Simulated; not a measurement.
# PdSe2Tl8Na2, r2SCAN: a self-consistent calculation at fixed positions

Program: an electronic-structure code (development build), plane waves with its own PAW datasets. The cell is a known structure type with other elements put in, at an estimated volume. It was generated, and needn't be a real material.

## Input

Lengths are in Å, energies in eV and positions fractional. Keys for the starting density, mixing and convergence are left out.

```yaml
crystal:
  lattice:
    - [6.222926, 0.0, 0.0]
    - [2.482815, 7.144517, 0.0]
    - [0.609569, 2.436561, 8.660849]
  atoms:
    - { symbol: Pd, position: [0.5, 0.0, 0.5] }
    - { symbol: Se, position: [0.11685, 0.6855, 0.71516] }
    - { symbol: Se, position: [0.88315, 0.3145, 0.28484] }
    - { symbol: Tl, position: [0.2606, 0.7845, 0.5022] }
    - { symbol: Tl, position: [0.7394, 0.2155, 0.4978] }
    - { symbol: Tl, position: [0.1031, 0.8636, 0.8513] }
    - { symbol: Tl, position: [0.8969, 0.1364, 0.1487] }
    - { symbol: Tl, position: [0.2852, 0.3997, 0.8164] }
    - { symbol: Tl, position: [0.7148, 0.6003, 0.1836] }
    - { symbol: Tl, position: [0.2087, 0.3087, 0.3426] }
    - { symbol: Tl, position: [0.7913, 0.6913, 0.6574] }
    - { symbol: Na, position: [0.8002, 0.2674, 0.81259] }
    - { symbol: Na, position: [0.1998, 0.7326, 0.18741] }
kpoints:
  mp_grid: { grid: [3, 3, 2], shift: [0.5, 0.0, 0.0] }
magnetization:
  spin_polarized: false
scf:
  occupations: { method: fermi_dirac }
  lower_state_search: "off"
hamiltonian:
  pseudopotentials: { kind: paw }
  xc: r2scan
basis:
  ecutwfc: 500
```

## Result

- Free energy: -112559.2531 eV per cell, -8658.4041 eV per atom (its zero depends on the PAW datasets)
- Energy extrapolated to zero smearing: -112559.1344 eV per cell
- Valence electrons: 172
- k-points at the start of the run: 10
- Spin: not polarised

Electrons near each atom are the smooth valence density's integral over a sphere (radii in Å: Pd 1.40, Se 1.40, Tl 1.40, Na 1.40). The spheres may overlap, only waves up to 11 Å⁻¹ are summed, and the values aren't ionic charges.

| Atom | Electrons |
|---|---|
| Pd 1 | 17.52 |
| Se 2 | 17.38 |
| Se 3 | 17.38 |
| Tl 4 | 11.77 |
| Tl 5 | 11.77 |
| Tl 6 | 11.83 |
| Tl 7 | 11.83 |
| Tl 8 | 11.80 |
| Tl 9 | 11.80 |
| Tl 10 | 11.77 |
| Tl 11 | 11.77 |
| Na 12 | 8.33 |
| Na 13 | 8.33 |

Long-wave Fourier components of the smooth valence density, as its integral over the cell times exp(-iG·r), in electrons:

| h k l | d, Å | Re | Im |
|---|---|---|---|
| 0 0 1 | 8.661 | -30.1 | 0.00 |
| 0 1 0 | 6.878 | -3.41 | 0.00 |
| 0 1 1 | 6.277 | -43.1 | 0.00 |
| 1 0 0 | 5.876 | 26.4 | 0.00 |
| 1 1 0 | 5.413 | 19.1 | 0.00 |
| 1 1 1 | 5.039 | -18.6 | 0.00 |
| 1 0 -1 | 4.922 | 3.16 | 0.00 |
| 1 0 1 | 4.805 | 34.3 | 0.00 |
| 0 1 -1 | 4.791 | 14.3 | 0.00 |
| 0 0 2 | 4.330 | -26.3 | 0.00 |
| 1 1 -1 | 4.244 | 52.8 | 0.00 |
| 0 1 2 | 4.215 | 69.3 | 0.00 |
| 1 -1 0 | 3.890 | -39.6 | 0.00 |
| 1 -1 -1 | 3.799 | 8.94 | 0.00 |

This state isn't known to be the ground state.
